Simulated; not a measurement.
# Pd2Si2Th, PBE: a self-consistent calculation at fixed positions

Program: an electronic-structure code (development build), plane waves with its own PAW datasets. The cell matches entry 1539346 of the Crystallography Open Database, at 0.992 times its volume per atom.

## Input

Lengths are in Å, energies in eV and positions fractional. Keys for the starting density, mixing and convergence are left out.

```yaml
crystal:
  lattice:
    - [0.0, 4.175578, 0.0]
    - [4.175578, 0.0, 0.0]
    - [2.087789, 2.087789, -4.946469]
  atoms:
    - { symbol: Pd, position: [0.75, 0.25, 0.5] }
    - { symbol: Pd, position: [0.25, 0.75, 0.5] }
    - { symbol: Si, position: [0.375, 0.375, 0.25] }
    - { symbol: Si, position: [0.625, 0.625, 0.75] }
    - { symbol: Th, position: [0.0, 0.0, 0.0] }
kpoints:
  mp_grid: { grid: [5, 5, 4], shift: [0.5, 0.5, 0.5] }
magnetization:
  spin_polarized: false
scf:
  occupations: { method: fermi_dirac }
  lower_state_search: "off"
hamiltonian:
  pseudopotentials: { kind: paw }
  xc: pbe
basis:
  ecutwfc: 420
```

## Result

- Free energy: -28455.5693 eV per cell, -5691.1139 eV per atom (its zero depends on the PAW datasets)
- Energy extrapolated to zero smearing: -28455.5351 eV per cell
- Valence electrons: 56
- k-points at the start of the run: 30
- Spin: not polarised

Electrons near each atom are the smooth valence density's integral over a sphere (radii in Å: Pd 1.40, Si 1.40, Th 1.40). The spheres may overlap, only waves up to 11 Å⁻¹ are summed, and the values aren't ionic charges.

| Atom | Electrons |
|---|---|
| Pd 1 | 17.67 |
| Pd 2 | 17.67 |
| Si 3 | 3.78 |
| Si 4 | 3.78 |
| Th 5 | 8.52 |

Long-wave Fourier components of the smooth valence density, as its integral over the cell times exp(-iG·r), in electrons:

| h k l | d, Å | Re | Im |
|---|---|---|---|
| 0 0 1 | 4.947 | -22.7 | 0.00 |
| 0 1 0 | 3.847 | 3.11 | 0.00 |
| 0 1 1 | 3.847 | 3.11 | 0.00 |
| 1 0 0 | 3.847 | 3.11 | 0.00 |
| 1 0 1 | 3.847 | 3.11 | 0.00 |
| 1 1 1 | 2.953 | -17.4 | 0.00 |
| 1 -1 0 | 2.953 | -17.4 | 0.00 |
| 0 1 2 | 2.588 | 3.52 | 0.00 |
| 0 1 -1 | 2.588 | 3.52 | 0.00 |
| 1 0 2 | 2.588 | 3.52 | 0.00 |
| 1 0 -1 | 2.588 | 3.52 | 0.00 |
| 1 1 0 | 2.535 | 22.4 | 0.00 |
| 1 1 2 | 2.535 | 22.4 | 0.00 |
| 1 -1 1 | 2.535 | 22.4 | 0.00 |

This state isn't known to be the ground state.
